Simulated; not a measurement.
# Gd4Si4, PBE: a self-consistent calculation at fixed positions

Program: an electronic-structure code (development build), plane waves with its own PAW datasets. The cell is strained, with displaced atoms. It was generated, and needn't be a real material.

## Input

Lengths are in Å, energies in eV and positions fractional. Keys for the starting density, mixing and convergence are left out.

```yaml
crystal:
  lattice:
    - [7.680968, 0.101131, 0.092503]
    - [0.048936, 3.894483, 0.097615]
    - [0.066746, 0.145562, 5.687057]
  atoms:
    - { symbol: Gd, position: [0.180682, 0.239608, 0.367809] }
    - { symbol: Gd, position: [0.321141, 0.735684, 0.89084] }
    - { symbol: Gd, position: [0.67561, 0.254406, 0.094576] }
    - { symbol: Gd, position: [0.828059, 0.74284, 0.625406] }
    - { symbol: Si, position: [0.540028, 0.258717, 0.636451] }
    - { symbol: Si, position: [0.97467, 0.758988, 0.12802] }
    - { symbol: Si, position: [0.043514, 0.267795, 0.866909] }
    - { symbol: Si, position: [0.45304, 0.746125, 0.38088] }
kpoints:
  mp_grid: { grid: [3, 5, 3], shift: [0.0, 0.0, 0.0] }
magnetization:
  spin_polarized: false
scf:
  occupations: { method: fermi_dirac }
  lower_state_search: "off"
hamiltonian:
  pseudopotentials: { kind: paw }
  xc: pbe
basis:
  ecutwfc: 420
```

## Result

- Free energy: -39849.6034 eV per cell, -4981.2004 eV per atom (its zero depends on the PAW datasets)
- Energy extrapolated to zero smearing: -39848.0172 eV per cell
- Valence electrons: 88
- k-points at the start of the run: 23
- Spin: not polarised

Electrons near each atom are the smooth valence density's integral over a sphere (radii in Å: Gd 1.40, Si 1.40). The spheres may overlap, only waves up to 11 Å⁻¹ are summed, and the values aren't ionic charges.

| Atom | Electrons |
|---|---|
| Gd 1 | 15.97 |
| Gd 2 | 15.97 |
| Gd 3 | 15.92 |
| Gd 4 | 15.94 |
| Si 5 | 3.47 |
| Si 6 | 3.49 |
| Si 7 | 3.51 |
| Si 8 | 3.45 |

Long-wave Fourier components of the smooth valence density, as its integral over the cell times exp(-iG·r), in electrons:

| h k l | d, Å | Re | Im |
|---|---|---|---|
| 1 0 0 | 7.678 | 0.25 | -1.08 |
| 0 0 1 | 5.681 | 3.31 | 0.97 |
| 1 0 1 | 4.617 | -15.3 | 0.20 |
| 1 0 -1 | 4.518 | -8.70 | 0.57 |
| 0 1 0 | 3.890 | -1.52 | -0.01 |
| 2 0 0 | 3.839 | -24.0 | 0.26 |
| 1 1 0 | 3.505 | 0.97 | 0.45 |
| 1 -1 0 | 3.436 | 0.42 | -1.32 |
| 0 1 1 | 3.287 | -26.8 | -2.73 |
| 2 0 1 | 3.215 | -23.2 | -1.54 |
| 2 0 -1 | 3.147 | 19.8 | -2.01 |
| 0 1 -1 | 3.137 | 23.9 | 0.49 |
| 1 1 1 | 3.060 | 25.9 | 2.05 |
| 1 -1 -1 | 2.985 | -27.2 | 2.52 |

This state isn't known to be the ground state.
